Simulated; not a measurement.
# Sc4O8Cu4, PBE +U: a self-consistent calculation at fixed positions

Program: an electronic-structure code (development build), plane waves with its own PAW datasets. The cell is a known structure type with other elements put in, at an estimated volume. It was generated, and needn't be a real material.

## Input

Lengths are in Å, energies in eV and positions fractional. Keys for the starting density, mixing and convergence are left out.

```yaml
crystal:
  lattice:
    - [1.70879757, 2.95971904, 0.0]
    - [-1.70879757, 2.95971904, 0.0]
    - [0.0, 0.0, 22.0255056]
  atoms:
    - { symbol: Sc, position: [0.0, 0.0, 0.0] }
    - { symbol: Sc, position: [0.0, 0.0, 0.5] }
    - { symbol: Sc, position: [0.0, 0.0, 0.25] }
    - { symbol: Sc, position: [0.0, 0.0, 0.75] }
    - { symbol: O, position: [0.3333, 0.3334, 0.04525] }
    - { symbol: O, position: [0.3333, 0.3334, 0.54525] }
    - { symbol: O, position: [0.6666, 0.6667, 0.29525] }
    - { symbol: O, position: [0.6666, 0.6667, 0.79525] }
    - { symbol: O, position: [0.3333, 0.3334, 0.20475] }
    - { symbol: O, position: [0.3333, 0.3334, 0.70475] }
    - { symbol: O, position: [0.6667, 0.6667, 0.45475] }
    - { symbol: O, position: [0.6667, 0.6667, 0.95475] }
    - { symbol: Cu, position: [0.3333, 0.3334, 0.125] }
    - { symbol: Cu, position: [0.3333, 0.3334, 0.625] }
    - { symbol: Cu, position: [0.6666, 0.6667, 0.375] }
    - { symbol: Cu, position: [0.6666, 0.6667, 0.875] }
kpoints:
  mp_grid: { grid: [6, 6, 1], shift: [0.0, 0.0, 0.0] }
magnetization:
  spin_polarized: true
scf:
  occupations: { method: fermi_dirac, width: 0.0603 }
hamiltonian:
  pseudopotentials: { kind: paw }
  xc: pbe
  hubbard:
    projectors: all-electron-ortho-atomic
    sites: [{ species: Cu, l: d, u_eff: 6.9 }]
basis:
  ecutwfc: 420
```

## Result

- Free energy: -39596.3861 eV per cell, -2474.7741 eV per atom (its zero depends on the PAW datasets)
- Energy extrapolated to zero smearing: -39596.3861 eV per cell
- Valence electrons: 168
- k-points at the start of the run: 20
- Spin: collinear, with every site's spin moment under 0.01 μB

Electrons near each atom are the smooth valence density's integral over a sphere (radii in Å: Sc 1.40, O 0.95, Cu 1.40). The spheres may overlap, only waves up to 11 Å⁻¹ are summed, and the values aren't ionic charges.

| Atom | Electrons |
|---|---|
| Sc 1 | 9.61 |
| Sc 2 | 9.61 |
| Sc 3 | 9.61 |
| Sc 4 | 9.61 |
| O 5 | 5.75 |
| O 6 | 5.75 |
| O 7 | 5.75 |
| O 8 | 5.75 |
| O 9 | 5.75 |
| O 10 | 5.75 |
| O 11 | 5.75 |
| O 12 | 5.75 |
| Cu 13 | 19.39 |
| Cu 14 | 19.39 |
| Cu 15 | 19.39 |
| Cu 16 | 19.39 |

Long-wave Fourier components of the smooth valence density, as its integral over the cell times exp(-iG·r), in electrons:

| h k l | d, Å | Re | Im |
|---|---|---|---|
| 0 0 4 | 5.506 | -15.2 | 0.00 |
| 0 1 0 | 2.960 | -22.3 | 0.01 |
| 1 0 0 | 2.960 | -22.3 | -0.01 |
| 1 1 0 | 2.960 | -22.3 | 0.00 |
| 0 1 2 | 2.858 | -65.6 | 0.02 |
| 0 1 -2 | 2.858 | 65.6 | -0.02 |
| 1 0 2 | 2.858 | -65.6 | -0.02 |
| 1 0 -2 | 2.858 | 65.6 | 0.02 |
| 1 1 2 | 2.858 | 65.6 | 0.00 |
| 1 1 -2 | 2.858 | -65.6 | 0.00 |
| 0 0 8 | 2.753 | 57.9 | 0.00 |
| 0 1 4 | 2.607 | 42.4 | -0.01 |
| 0 1 -4 | 2.607 | 42.4 | -0.01 |
| 1 0 4 | 2.607 | 42.4 | 0.01 |

This state isn't known to be the ground state.
